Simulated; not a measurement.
# Cr2O4, PBE +U: a self-consistent calculation at fixed positions

Program: an electronic-structure code (development build), plane waves with its own PAW datasets. The cell is a known structure type with other elements put in, at an estimated volume. It was generated, and needn't be a real material.

## Input

Lengths are in Å, energies in eV and positions fractional. Keys for the starting density, mixing and convergence are left out.

```yaml
crystal:
  lattice:
    - [4.48749768, 0.0, 0.0]
    - [0.0, 4.48749768, 0.0]
    - [0.0, 0.0, 2.94986412]
  atoms:
    - { symbol: Cr, position: [0.0, 0.0, 0.0], spin: -0.11 }
    - { symbol: Cr, position: [0.5, 0.5, 0.5], spin: -0.11 }
    - { symbol: O, position: [0.304, 0.304, 0.0] }
    - { symbol: O, position: [0.696, 0.696, 0.0] }
    - { symbol: O, position: [0.804, 0.196, 0.5] }
    - { symbol: O, position: [0.196, 0.804, 0.5] }
kpoints:
  mp_grid: { grid: [4, 4, 6], shift: [0.5, 0.5, 0.5] }
magnetization:
  spin_polarized: true
scf:
  occupations: { method: gaussian, width: 0.0269 }
hamiltonian:
  pseudopotentials: { kind: paw }
  xc: pbe
  hubbard:
    projectors: all-electron-ortho-atomic
    sites: [{ species: Cr, l: d, u_eff: 2.39 }]
basis:
  ecutwfc: 420
```

## Result

- Free energy: -9022.7848 eV per cell, -1503.7975 eV per atom (its zero depends on the PAW datasets)
- Valence electrons: 52
- Spin: collinear
- Total spin moment of the cell: about -4.0 μB

Electrons near each atom are the smooth valence density's integral over a sphere (radii in Å: Cr 1.40, O 0.95). The spheres may overlap, only waves up to 11 Å⁻¹ are summed, and the values aren't ionic charges. The spin moments are the program's own, from other spheres that don't overlap.

| Atom | Electrons | Spin moment, μB |
|---|---|---|
| Cr 1 | 14.43 | -1.97 |
| Cr 2 | 14.43 | -1.97 |
| O 3 | 5.71 | 0.20 |
| O 4 | 5.71 | 0.20 |
| O 5 | 5.71 | 0.20 |
| O 6 | 5.71 | 0.20 |

Long-wave Fourier components of the smooth valence density, as its integral over the cell times exp(-iG·r), in electrons:

| h k l | d, Å | Re | Im |
|---|---|---|---|
| 1 1 0 | 3.173 | 21.0 | 0.00 |
| 1 -1 0 | 3.173 | 21.0 | 0.00 |
| 0 1 1 | 2.465 | 10.8 | 0.00 |
| 0 1 -1 | 2.465 | 10.8 | 0.00 |
| 1 0 1 | 2.465 | 10.8 | 0.00 |
| 1 0 -1 | 2.465 | 10.8 | 0.00 |
| 0 2 0 | 2.244 | 3.98 | 0.00 |
| 2 0 0 | 2.244 | 3.98 | 0.00 |
| 1 1 1 | 2.160 | -11.8 | 0.00 |
| 1 1 -1 | 2.160 | -11.8 | 0.00 |
| 1 -1 1 | 2.160 | 11.8 | 0.00 |
| 1 -1 -1 | 2.160 | 11.8 | 0.00 |
| 1 2 0 | 2.007 | 7.21 | 0.00 |
| 1 -2 0 | 2.007 | -7.21 | 0.00 |

This state isn't known to be the ground state.
